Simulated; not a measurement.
# PdCoS2, LDA: a self-consistent calculation at fixed positions

Program: an electronic-structure code (development build), plane waves with its own PAW datasets. The cell is a known structure type with other elements put in, at an estimated volume. It was generated, and needn't be a real material.

## Input

Lengths are in Å, energies in eV and positions fractional. Keys for the starting density, mixing and convergence are left out.

```yaml
crystal:
  lattice:
    - [1.67669942, 2.90412535, 0.0]
    - [-1.67669942, 2.90412535, 0.0]
    - [-1.67669942, 0.96803913, 6.54132846]
  atoms:
    - { symbol: Pd, position: [0.1527, 0.6946, 0.4581], spin: 1, spin_axis: [1.0, 0.0, 0.0] }
    - { symbol: Co, position: [0.0, 0.0, 0.0], spin: 3, spin_axis: [1.0, 0.0, 0.0] }
    - { symbol: S, position: [0.2703, 0.4594, 0.8109] }
    - { symbol: S, position: [0.7324, 0.5352, 0.1972] }
kpoints:
  mp_grid: { grid: [6, 6, 3], shift: [0.0, 0.5, 0.5] }
magnetization:
  noncollinear: true
  spin_orbit: false
  spin_spiral: { q: [-0.29, -0.092, 0.282] }
scf:
  occupations: { method: gaussian, width: 0.0678 }
hamiltonian:
  pseudopotentials: { kind: paw }
  xc: lda
basis:
  ecutwfc: 420
```

## Result

- Free energy: -13647.5028 eV per cell, -3411.8757 eV per atom (its zero depends on the PAW datasets)
- Energy extrapolated to zero smearing: -13647.4963 eV per cell
- Valence electrons: 47
- k-points at the start of the run: 54
- Spin: spinor wavefunctions, with every site's spin moment under 0.01 μB

Electrons near each atom are the smooth valence density's integral over a sphere (radii in Å: Pd 1.40, Co 1.39, S 1.32). The spheres may overlap, only waves up to 11 Å⁻¹ are summed, and the values aren't ionic charges.

| Atom | Electrons |
|---|---|
| Pd 1 | 17.18 |
| Co 2 | 17.09 |
| S 3 | 5.40 |
| S 4 | 5.38 |

Long-wave Fourier components of the smooth valence density, as its integral over the cell times exp(-iG·r), in electrons:

| h k l | d, Å | Re | Im |
|---|---|---|---|
| 0 0 1 | 6.541 | 3.57 | -4.28 |
| 0 0 2 | 3.271 | 19.5 | 6.45 |
| 0 1 1 | 2.873 | 18.2 | -9.16 |
| 1 1 0 | 2.873 | 18.2 | 9.16 |
| 1 0 0 | 2.873 | 18.2 | -9.16 |
| 0 1 0 | 2.785 | 4.07 | 10.2 |
| 1 1 1 | 2.785 | 4.06 | -10.2 |
| 1 0 -1 | 2.785 | 4.07 | 10.2 |
| 0 1 2 | 2.499 | 6.84 | 6.22 |
| 1 1 -1 | 2.499 | 6.85 | -6.21 |
| 1 0 1 | 2.499 | 6.84 | 6.22 |
| 0 1 -1 | 2.334 | 9.93 | -9.14 |
| 1 0 -2 | 2.334 | 9.93 | -9.14 |
| 1 1 2 | 2.334 | 9.93 | 9.14 |

This state isn't known to be the ground state.
